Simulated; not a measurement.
# Ba2Ga2H2Sn2, a composed functional: a self-consistent calculation at fixed positions

Program: an electronic-structure code (development build), plane waves with its own PAW datasets. The cell is strained, with displaced atoms. It was generated, and needn't be a real material.

## Input

Lengths are in Å, energies in eV and positions fractional. Keys for the starting density, mixing and convergence are left out.

```yaml
crystal:
  lattice:
    - [4.355726, 0.064372, -5.134812]
    - [-2.17712, 3.854268, -0.047332]
    - [4.486444, 0.012814, 5.247296]
  atoms:
    - { symbol: Ba, position: [0.99835, 0.963505, 0.998209] }
    - { symbol: Ba, position: [0.507218, 0.994838, 0.504685] }
    - { symbol: Ga, position: [0.063505, 0.353923, 0.606389] }
    - { symbol: Ga, position: [0.574392, 0.324951, 0.129865] }
    - { symbol: H, position: [0.375051, 0.307573, 0.249881] }
    - { symbol: H, position: [0.85059, 0.314994, 0.749397] }
    - { symbol: Sn, position: [0.418205, 0.664525, 0.881881] }
    - { symbol: Sn, position: [0.946504, 0.681222, 0.396727] }
kpoints:
  mp_grid: { grid: [2, 3, 2], shift: [0, 0, 0] }
magnetization:
  spin_polarized: false
scf:
  occupations: { method: fermi_dirac }
hamiltonian:
  pseudopotentials: { kind: paw }
  xc:
    exchange: pbe
    correlation: pbe
    exx: { coeff: 0.14, omega: 0.196 }
total_charge: 1
basis:
  ecutwfc: 420
```

## Result

The hybrid ran on the mesh above. Its free energy and density were then corrected to a 3×5×3 mesh, by adding the change that a PBE run showed between the two meshes.

- Free energy: -31568.3669 eV per cell, -3946.0459 eV per atom (its zero depends on the PAW datasets)
- Valence electrons: 75
- k-points at the start of the run: 8
- Spin: not polarised

Electrons near each atom are the smooth valence density's integral over a sphere (radii in Å: Ba 1.40, Ga 1.40, H 0.66, Sn 1.40). The spheres may overlap, only waves up to 11 Å⁻¹ are summed, and the values aren't ionic charges.

| Atom | Electrons |
|---|---|
| Ba 1 | 7.35 |
| Ba 2 | 7.35 |
| Ga 3 | 12.18 |
| Ga 4 | 12.13 |
| H 5 | 0.66 |
| H 6 | 0.65 |
| Sn 7 | 12.36 |
| Sn 8 | 12.43 |

Long-wave Fourier components of the smooth valence density, as its integral over the cell times exp(-iG·r), in electrons:

| h k l | d, Å | Re | Im |
|---|---|---|---|
| 0 0 1 | 6.254 | -1.89 | -0.10 |
| 1 0 0 | 6.152 | 1.13 | -0.71 |
| 1 0 -1 | 5.190 | -28.7 | -2.02 |
| 0 1 -1 | 4.103 | 3.13 | 1.52 |
| 1 -1 0 | 4.039 | -3.52 | -1.21 |
| 0 1 0 | 3.873 | -10.9 | 0.00 |
| 1 0 1 | 3.868 | -7.72 | 1.95 |
| 1 -1 1 | 3.810 | -13.9 | -3.69 |
| 1 0 -2 | 3.179 | 1.96 | -1.17 |
| 2 0 -1 | 3.138 | -0.36 | 2.76 |
| 0 0 2 | 3.127 | 10.4 | -1.81 |
| 1 1 -1 | 3.119 | 14.0 | 1.56 |
| 0 1 -2 | 3.111 | 35.5 | 1.95 |
| 1 -1 -1 | 3.089 | 33.1 | 0.71 |

This state isn't known to be the ground state.
